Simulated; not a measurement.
# MnK2F6, PBE +U: a self-consistent calculation at fixed positions

Program: an electronic-structure code (development build), plane waves with its own PAW datasets. The cell is a known structure type with other elements put in, at an estimated volume. It was generated, and needn't be a real material.

## Input

Lengths are in Å, energies in eV and positions fractional. Keys for the starting density, mixing and convergence are left out.

```yaml
crystal:
  lattice:
    - [0.0, 4.08231636, 4.08231636]
    - [4.08231636, 0.0, 4.08231636]
    - [4.08231636, 4.08231636, 0.0]
  atoms:
    - { symbol: Mn, position: [0.0, 0.0, 0.0], spin: 3.0 }
    - { symbol: K, position: [0.25, 0.25, 0.25] }
    - { symbol: K, position: [0.75, 0.75, 0.75] }
    - { symbol: F, position: [0.778602077, 0.221397923, 0.221397923] }
    - { symbol: F, position: [0.221397923, 0.778602077, 0.778602077] }
    - { symbol: F, position: [0.221397923, 0.778602077, 0.221397923] }
    - { symbol: F, position: [0.778602077, 0.221397923, 0.778602077] }
    - { symbol: F, position: [0.221397923, 0.221397923, 0.778602077] }
    - { symbol: F, position: [0.778602077, 0.778602077, 0.221397923] }
kpoints:
  mp_grid: { grid: [4, 4, 4], shift: [0.0, 0.0, 0.0] }
magnetization:
  spin_polarized: true
scf:
  occupations: { method: gaussian, width: 0.0773 }
hamiltonian:
  pseudopotentials: { kind: paw }
  xc: pbe
  hubbard:
    projectors: all-electron-ortho-atomic
    sites: [{ species: Mn, l: d, u_eff: 1.87 }]
basis:
  ecutwfc: 420
```

## Result

- Free energy: -11831.0700 eV per cell, -1314.5633 eV per atom (its zero depends on the PAW datasets)
- Energy extrapolated to zero smearing: -11831.0700 eV per cell
- Valence electrons: 75
- k-points at the start of the run: 8
- Spin: collinear
- Total spin moment of the cell: about 3.0 μB

Electrons near each atom are the smooth valence density's integral over a sphere (radii in Å: Mn 1.40, K 1.40, F 0.96). The spheres may overlap, only waves up to 11 Å⁻¹ are summed, and the values aren't ionic charges. The spin moments are the program's own, from other spheres that don't overlap.

| Atom | Electrons | Spin moment, μB |
|---|---|---|
| Mn 1 | 16.66 | 2.42 |
| K 2 | 7.81 | 0.00 |
| K 3 | 7.81 | 0.00 |
| F 4 | 6.72 | 0.02 |
| F 5 | 6.72 | 0.02 |
| F 6 | 6.72 | 0.02 |
| F 7 | 6.72 | 0.02 |
| F 8 | 6.72 | 0.02 |
| F 9 | 6.72 | 0.02 |

Eigenvalues of the Hubbard occupation matrices (spin up; spin down):

- Mn 1 3d: 0.42 0.42 0.99 0.99 0.99; 0.15 0.15 0.15 0.31 0.31

Long-wave Fourier components of the smooth valence density, as its integral over the cell times exp(-iG·r), in electrons:

| h k l | d, Å | Re | Im |
|---|---|---|---|
| 0 0 1 | 4.714 | 19.1 | 0.00 |
| 0 1 0 | 4.714 | 19.1 | 0.00 |
| 1 0 0 | 4.714 | 19.1 | 0.00 |
| 1 1 1 | 4.714 | 19.1 | 0.00 |
| 0 1 1 | 4.082 | 12.3 | 0.00 |
| 1 0 1 | 4.082 | 12.3 | 0.00 |
| 1 1 0 | 4.082 | 12.3 | 0.00 |
| 0 1 -1 | 2.887 | 10.3 | 0.00 |
| 1 0 -1 | 2.887 | 10.3 | 0.00 |
| 1 1 2 | 2.887 | 10.3 | 0.00 |
| 1 2 1 | 2.887 | 10.3 | 0.00 |
| 1 -1 0 | 2.887 | 10.3 | 0.00 |
| 2 1 1 | 2.887 | 10.3 | 0.00 |
| 0 1 2 | 2.462 | 7.34 | 0.00 |

This state isn't known to be the ground state.
